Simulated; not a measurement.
# Eu2As2In3Si, PBE +U: a self-consistent calculation at fixed positions

Program: an electronic-structure code (development build), plane waves with its own PAW datasets. The cell is a stack of two films. It was generated, and needn't be a real material.

## Input

Lengths are in Å, energies in eV and positions fractional. Keys for the starting density, mixing and convergence are left out.

```yaml
crystal:
  lattice:
    - [4.433281, -0.01204, -0.091015]
    - [-0.01204, 4.399595, -0.013728]
    - [-0.226424, -0.034152, 11.033653]
  atoms:
    - { symbol: Eu, position: [0.15366, 0.446911, 0.146896] }
    - { symbol: Eu, position: [0.694482, 0.977446, 0.405829] }
    - { symbol: As, position: [0.677582, 0.980982, 0.134396] }
    - { symbol: As, position: [0.164391, 0.474542, 0.411511] }
    - { symbol: In, position: [0.160882, 0.841558, 0.889098] }
    - { symbol: In, position: [0.669222, 0.331446, 0.895021] }
    - { symbol: In, position: [0.673808, 0.819698, 0.684951] }
    - { symbol: Si, position: [0.17375, 0.332193, 0.685915] }
kpoints:
  mp_grid: { grid: [4, 4, 2], shift: [0.0, 0.0, 0.5] }
magnetization:
  spin_polarized: true
scf:
  occupations: { method: fermi_dirac }
hamiltonian:
  pseudopotentials: { kind: paw }
  xc: pbe
  hubbard:
    projectors: all-electron-ortho-atomic
    sites: [{ species: Eu, l: f, u_eff: 4.78 }]
basis:
  ecutwfc: 420
```

## Result

- Free energy: -44676.3261 eV per cell, -5584.5408 eV per atom (its zero depends on the PAW datasets)
- Energy extrapolated to zero smearing: -44676.2433 eV per cell
- Valence electrons: 107
- k-points at the start of the run: 16
- Spin: collinear
- Total spin moment of the cell: about 13.8 μB

Electrons near each atom are the smooth valence density's integral over a sphere (radii in Å: Eu 1.40, As 1.40, In 1.40, Si 1.40). The spheres may overlap, only waves up to 11 Å⁻¹ are summed, and the values aren't ionic charges. The spin moments are the program's own, from other spheres that don't overlap.

| Atom | Electrons | Spin moment, μB |
|---|---|---|
| Eu 1 | 14.87 | 6.79 |
| Eu 2 | 14.85 | 6.80 |
| As 3 | 14.00 | -0.09 |
| As 4 | 13.98 | -0.09 |
| In 5 | 11.43 | 0.00 |
| In 6 | 11.42 | 0.00 |
| In 7 | 11.40 | 0.01 |
| Si 8 | 2.82 | -0.01 |

Long-wave Fourier components of the smooth valence density, as its integral over the cell times exp(-iG·r), in electrons:

| h k l | d, Å | Re | Im |
|---|---|---|---|
| 0 0 1 | 11.027 | 6.55 | -10.2 |
| 0 0 2 | 5.513 | 1.10 | 9.43 |
| 1 0 0 | 4.430 | 0.74 | 9.00 |
| 0 1 0 | 4.399 | 4.23 | 3.81 |
| 1 0 -1 | 4.171 | 5.53 | 3.35 |
| 0 1 -1 | 4.095 | 8.54 | -7.43 |
| 0 1 1 | 4.077 | -8.37 | -1.37 |
| 1 0 1 | 4.054 | -4.44 | -7.10 |
| 0 0 3 | 3.675 | -14.6 | -21.0 |
| 1 0 -2 | 3.525 | -2.66 | -5.92 |
| 0 1 -2 | 3.450 | -4.25 | -1.93 |
| 0 1 2 | 3.428 | 1.46 | -6.49 |
| 1 0 2 | 3.386 | 6.55 | 0.55 |
| 1 -1 0 | 3.131 | -14.1 | 32.4 |

This state isn't known to be the ground state.
